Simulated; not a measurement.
# Hg4F8, revPBE: a self-consistent calculation at fixed positions

Program: an electronic-structure code (development build), plane waves with its own PAW datasets. The cell is a slab in vacuum. It was generated, and needn't be a real material.

## Input

Lengths are in Å, energies in eV and positions fractional. Keys for the starting density, mixing and convergence are left out.

```yaml
crystal:
  lattice:
    - [4.028209, 0.0, 0.0]
    - [2.019888, 3.490821, 0.0]
    - [0.0, 0.0, 25.726985]
  atoms:
    - { symbol: Hg, position: [0.183193, 0.20244, 0.064494] }
    - { symbol: Hg, position: [0.434615, 0.567842, 0.197791] }
    - { symbol: Hg, position: [0.828271, 0.760609, 0.312824] }
    - { symbol: Hg, position: [0.120313, 0.26198, 0.441188] }
    - { symbol: F, position: [0.516788, 0.499518, 0.104426] }
    - { symbol: F, position: [0.836981, 0.807608, 0.224286] }
    - { symbol: F, position: [0.162946, 0.117057, 0.357536] }
    - { symbol: F, position: [0.524707, 0.478104, 0.476694] }
    - { symbol: F, position: [0.846408, 0.797239, 0.025543] }
    - { symbol: F, position: [0.145743, 0.152617, 0.169409] }
    - { symbol: F, position: [0.410952, 0.527847, 0.285333] }
    - { symbol: F, position: [0.833939, 0.874492, 0.412543] }
kpoints:
  mp_grid: { grid: [5, 5, 1], shift: [0.5, 0.0, 0.0] }
magnetization:
  spin_polarized: false
scf:
  occupations: { method: methfessel_paxton, width: 0.0204 }
  lower_state_search: "off"
hamiltonian:
  pseudopotentials: { kind: paw }
  xc: revpbe
basis:
  ecutwfc: 420
```

## Result

- Free energy: -61767.1866 eV per cell, -5147.2656 eV per atom (its zero depends on the PAW datasets)
- Energy extrapolated to zero smearing: -61767.1866 eV per cell
- Valence electrons: 136
- k-points at the start of the run: 13
- Spin: not polarised

Electrons near each atom are the smooth valence density's integral over a sphere (radii in Å: Hg 1.40, F 0.96). The spheres may overlap, only waves up to 11 Å⁻¹ are summed, and the values aren't ionic charges.

| Atom | Electrons |
|---|---|
| Hg 1 | 18.16 |
| Hg 2 | 18.39 |
| Hg 3 | 18.29 |
| Hg 4 | 18.30 |
| F 5 | 6.61 |
| F 6 | 6.69 |
| F 7 | 6.64 |
| F 8 | 6.61 |
| F 9 | 6.58 |
| F 10 | 6.66 |
| F 11 | 6.69 |
| F 12 | 6.64 |

Long-wave Fourier components of the smooth valence density, as its integral over the cell times exp(-iG·r), in electrons:

| h k l | d, Å | Re | Im |
|---|---|---|---|
| 0 0 1 | 25.727 | -3.38 | -87.3 |
| 0 0 2 | 12.864 | -1.16 | 1.90 |
| 0 0 3 | 8.576 | -2.07 | -27.2 |
| 0 0 4 | 6.432 | 6.83 | 3.29 |
| 0 0 5 | 5.145 | 1.97 | -29.5 |
| 0 0 6 | 4.288 | -1.92 | -2.72 |
| 0 0 7 | 3.675 | -6.66 | -38.1 |
| 1 1 0 | 3.492 | -13.0 | -6.27 |
| 0 1 0 | 3.491 | -10.5 | -0.75 |
| 1 0 0 | 3.487 | 8.87 | -11.8 |
| 1 1 1 | 3.460 | 3.72 | 1.07 |
| 1 1 -1 | 3.460 | 3.25 | -5.21 |
| 0 1 1 | 3.459 | 10.1 | 9.86 |
| 0 1 -1 | 3.459 | -9.90 | -8.21 |

This state isn't known to be the ground state.
